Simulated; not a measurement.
# Nb6Rh2, PBE: a self-consistent calculation at fixed positions

Program: an electronic-structure code (development build), plane waves with its own PAW datasets. The cell is disordered. It was generated, and needn't be a real material.

## Input

Lengths are in Å, energies in eV and positions fractional. Keys for the starting density, mixing and convergence are left out.

```yaml
crystal:
  lattice:
    - [5.023483, 0.351727, -0.993082]
    - [-0.545379, 5.778846, -0.374074]
    - [-0.804729, -0.070533, 4.886359]
  atoms:
    - { symbol: Nb, position: [0.409818, 0.254223, 0.010358] }
    - { symbol: Nb, position: [0.26404, 0.727962, 0.097077] }
    - { symbol: Nb, position: [0.783366, 0.227998, 0.544852] }
    - { symbol: Nb, position: [0.945796, 0.115976, 0.095711] }
    - { symbol: Nb, position: [0.827232, 0.708801, 0.332911] }
    - { symbol: Nb, position: [0.264359, 0.434199, 0.494115] }
    - { symbol: Rh, position: [0.744652, 0.617686, 0.796224] }
    - { symbol: Rh, position: [0.355925, 0.892635, 0.669807] }
kpoints:
  mp_grid: { grid: [4, 3, 4], shift: [0.0, 0.5, 0.5] }
magnetization:
  spin_polarized: false
scf:
  occupations: { method: fermi_dirac }
  lower_state_search: "off"
hamiltonian:
  pseudopotentials: { kind: paw }
  xc: pbe
basis:
  ecutwfc: 420
```

## Result

- Free energy: -40116.4838 eV per cell, -5014.5605 eV per atom (its zero depends on the PAW datasets)
- Energy extrapolated to zero smearing: -40116.3384 eV per cell
- Valence electrons: 112
- k-points at the start of the run: 24
- Spin: not polarised

Electrons near each atom are the smooth valence density's integral over a sphere (radii in Å: Nb 1.40, Rh 1.40). The spheres may overlap, only waves up to 11 Å⁻¹ are summed, and the values aren't ionic charges.

| Atom | Electrons |
|---|---|
| Nb 1 | 11.64 |
| Nb 2 | 11.59 |
| Nb 3 | 11.58 |
| Nb 4 | 11.65 |
| Nb 5 | 11.57 |
| Nb 6 | 11.78 |
| Rh 7 | 16.64 |
| Rh 8 | 16.46 |

Long-wave Fourier components of the smooth valence density, as its integral over the cell times exp(-iG·r), in electrons:

| h k l | d, Å | Re | Im |
|---|---|---|---|
| 0 1 0 | 5.802 | -4.26 | 7.45 |
| 1 0 0 | 4.803 | -3.22 | -0.37 |
| 0 0 1 | 4.626 | -0.96 | 7.62 |
| 1 0 -1 | 4.139 | 2.64 | 10.2 |
| 1 -1 0 | 3.766 | -0.55 | -5.00 |
| 0 1 -1 | 3.749 | 9.06 | 0.47 |
| 1 1 0 | 3.637 | 1.30 | -8.26 |
| 0 1 1 | 3.498 | -0.71 | -0.87 |
| 1 1 -1 | 3.423 | -15.1 | 6.71 |
| 1 -1 -1 | 3.319 | -0.30 | 0.16 |
| 0 2 0 | 2.901 | -16.4 | -8.32 |
| 1 0 1 | 2.866 | -2.65 | -13.4 |
| 1 -1 1 | 2.638 | 15.6 | -11.0 |
| 0 2 -1 | 2.540 | -1.42 | -21.8 |

This state isn't known to be the ground state.
